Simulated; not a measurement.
# AuBi, revPBE: a self-consistent calculation at fixed positions

Program: an electronic-structure code (development build), plane waves with its own PAW datasets. The system is an isolated atom, molecule or cluster in a periodic box.

## Input

Lengths are in Å, energies in eV and positions fractional. Keys for the starting density, mixing and convergence are left out.

```yaml
crystal:
  lattice:
    - [12.395184, 0.0, 0.0]
    - [0.0, 10.619224, 0.0]
    - [0.0, 0.0, 13.696162]
  atoms:
    - { symbol: Au, position: [0.478274, 0.064351, 0.62024] }
    - { symbol: Bi, position: [0.592481, 0.117363, 0.783532] }
kpoints:
  mp_grid: { grid: [1, 1, 1], shift: [0.0, 0.0, 0.0] }
magnetization:
  spin_polarized: false
scf:
  occupations: { method: fermi_dirac }
  lower_state_search: "off"
hamiltonian:
  pseudopotentials: { kind: paw }
  xc: revpbe
basis:
  ecutwfc: 420
```

## Result

- Free energy: -25564.0792 eV per cell, -12782.0396 eV per atom (its zero depends on the PAW datasets)
- Energy extrapolated to zero smearing: -25563.9406 eV per cell
- Valence electrons: 34
- k-points at the start of the run: 1
- Spin: not polarised

Electrons near each atom are the smooth valence density's integral over a sphere (radii in Å: Au 1.40, Bi 1.40). The spheres may overlap, only waves up to 11 Å⁻¹ are summed, and the values aren't ionic charges.

| Atom | Electrons |
|---|---|
| Au 1 | 17.68 |
| Bi 2 | 12.68 |

Long-wave Fourier components of the smooth valence density, as its integral over the cell times exp(-iG·r), in electrons:

| h k l | d, Å | Re | Im |
|---|---|---|---|
| 0 0 1 | 13.696 | -10.5 | 26.8 |
| 1 0 0 | 12.395 | -30.2 | 5.32 |
| 0 1 0 | 10.619 | 27.1 | -16.6 |
| 1 0 1 | 9.190 | 4.90 | -20.3 |
| 1 0 -1 | 9.190 | 16.2 | 26.8 |
| 0 1 1 | 8.392 | 3.90 | 24.3 |
| 0 1 -1 | 8.392 | -23.5 | -17.8 |
| 1 1 0 | 8.064 | -20.4 | 17.7 |
| 1 -1 0 | 8.064 | -28.4 | -11.2 |
| 1 1 1 | 6.949 | -4.03 | -15.4 |
| 1 1 -1 | 6.949 | 26.8 | 13.8 |
| 1 -1 1 | 6.949 | 16.2 | -16.7 |
| 1 -1 -1 | 6.949 | 0.02 | 28.7 |
| 0 0 2 | 6.848 | -10.9 | -12.0 |

This state isn't known to be the ground state.
